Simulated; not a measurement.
# Tm2Sb2, PBE +U: a self-consistent calculation at fixed positions

Program: an electronic-structure code (development build), plane waves with its own PAW datasets. The cell matches entry 9008752 of the Crystallography Open Database, at 1.044 times its volume per atom.

## Input

Lengths are in Å, energies in eV and positions fractional. Keys for the starting density, mixing and convergence are left out.

```yaml
crystal:
  lattice:
    - [3.08572564, 6.17145128, 3.08572564]
    - [3.08572564, 0.0, 3.08572564]
    - [-3.08572564, 0.0, 3.08572564]
  atoms:
    - { symbol: Tm, position: [0.0, 0.0, 0.0], spin: 2.0 }
    - { symbol: Tm, position: [0.5, 0.0, 0.5], spin: -2.0 }
    - { symbol: Sb, position: [0.0, 0.5, 0.5], spin: 0.0 }
    - { symbol: Sb, position: [0.5, 0.5, 0.0], spin: 0.0 }
kpoints:
  mp_grid: { grid: [3, 5, 4], shift: [0.5, 0.0, 0.0] }
magnetization:
  spin_polarized: true
scf:
  occupations: { method: fermi_dirac, width: 0.0158 }
hamiltonian:
  pseudopotentials: { kind: paw }
  xc: pbe
  hubbard: { projectors: atomic, sites: [{ species: Tm, l: f, u_eff: 2.11 }] }
basis:
  ecutwfc: 420
```

## Result

- Free energy: -38795.0585 eV per cell, -9698.7646 eV per atom (its zero depends on the PAW datasets)
- Energy extrapolated to zero smearing: -38795.0529 eV per cell
- Valence electrons: 76
- k-points at the start of the run: 24
- Spin: collinear
- Total spin moment of the cell: about 0.0 μB

Electrons near each atom are the smooth valence density's integral over a sphere (radii in Å: Tm 1.40, Sb 1.40). The spheres may overlap, only waves up to 11 Å⁻¹ are summed, and the values aren't ionic charges. The spin moments are the program's own, from other spheres that don't overlap.

| Atom | Electrons | Spin moment, μB |
|---|---|---|
| Tm 1 | 20.85 | 1.46 |
| Tm 2 | 20.85 | -1.46 |
| Sb 3 | 13.30 | 0.00 |
| Sb 4 | 13.30 | 0.00 |

Long-wave Fourier components of the smooth valence density, as its integral over the cell times exp(-iG·r), in electrons:

| h k l | d, Å | Re | Im |
|---|---|---|---|
| 0 1 0 | 3.563 | 14.0 | 0.00 |
| 1 0 1 | 3.563 | 14.0 | 0.00 |
| 1 0 -1 | 3.563 | 14.0 | 0.00 |
| 2 1 0 | 3.563 | 14.0 | 0.00 |
| 1 1 1 | 3.086 | 50.1 | 0.00 |
| 1 1 -1 | 3.086 | 50.1 | 0.00 |
| 2 0 0 | 3.086 | 50.1 | 0.00 |
| 0 0 2 | 2.182 | 38.0 | 0.00 |
| 1 -1 1 | 2.182 | 38.0 | 0.00 |
| 1 -1 -1 | 2.182 | 38.0 | 0.00 |
| 2 2 0 | 2.182 | 38.0 | 0.00 |
| 3 1 1 | 2.182 | 38.0 | 0.00 |
| 3 1 -1 | 2.182 | 38.0 | 0.00 |
| 0 1 -2 | 1.861 | 11.1 | 0.00 |

This state isn't known to be the ground state. An open f shell has many self-consistent states, and a run often ends in a higher one.
